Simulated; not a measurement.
# Tl2Sn2, r2SCAN: a self-consistent calculation at fixed positions

Program: an electronic-structure code (development build), plane waves with its own PAW datasets. The cell matches entry 1539744 of the Crystallography Open Database, at 1.041 times its volume per atom.

## Input

Lengths are in Å, energies in eV and positions fractional. Keys for the starting density, mixing and convergence are left out.

```yaml
crystal:
  lattice:
    - [5.181247, 0.0, 0.0]
    - [0.0, 5.181247, 0.0]
    - [0.0, 0.0, 4.434264]
  atoms:
    - { symbol: Tl, position: [0.5, 0.5, 0.0] }
    - { symbol: Sn, position: [0.0, 0.5, 0.5] }
    - { symbol: Sn, position: [0.5, 0.0, 0.5] }
    - { symbol: Tl, position: [0.0, 0.0, 0.0] }
kpoints:
  mp_grid: { grid: [4, 4, 4], shift: [0.0, 0.0, 0.0] }
magnetization:
  spin_polarized: false
scf:
  occupations: { method: fermi_dirac }
  lower_state_search: "off"
hamiltonian:
  pseudopotentials: { kind: paw }
  xc: r2scan
basis:
  ecutwfc: 500
```

## Result

- Free energy: -34993.6812 eV per cell, -8748.4203 eV per atom (its zero depends on the PAW datasets)
- Energy extrapolated to zero smearing: -34993.6340 eV per cell
- Valence electrons: 54
- k-points at the start of the run: 18
- Spin: not polarised

Electrons near each atom are the smooth valence density's integral over a sphere (radii in Å: Tl 1.40, Sn 1.40). The spheres may overlap, only waves up to 11 Å⁻¹ are summed, and the values aren't ionic charges.

| Atom | Electrons |
|---|---|
| Tl 1 | 11.25 |
| Sn 2 | 12.06 |
| Sn 3 | 12.06 |
| Tl 4 | 11.25 |

Long-wave Fourier components of the smooth valence density, as its integral over the cell times exp(-iG·r), in electrons:

| h k l | d, Å | Re | Im |
|---|---|---|---|
| 0 0 1 | 4.434 | -2.18 | 0.00 |
| 1 1 0 | 3.664 | -2.23 | 0.00 |
| 1 -1 0 | 3.664 | -2.23 | 0.00 |
| 1 1 1 | 2.824 | 28.3 | 0.00 |
| 1 1 -1 | 2.824 | 28.3 | 0.00 |
| 1 -1 1 | 2.824 | 28.3 | 0.00 |
| 1 -1 -1 | 2.824 | 28.3 | 0.00 |
| 0 2 0 | 2.591 | 25.7 | 0.00 |
| 2 0 0 | 2.591 | 25.7 | 0.00 |
| 0 2 1 | 2.237 | -2.66 | 0.00 |
| 0 2 -1 | 2.237 | -2.66 | 0.00 |
| 2 0 1 | 2.237 | -2.66 | 0.00 |
| 2 0 -1 | 2.237 | -2.66 | 0.00 |
| 0 0 2 | 2.217 | 21.0 | 0.00 |

This state isn't known to be the ground state.
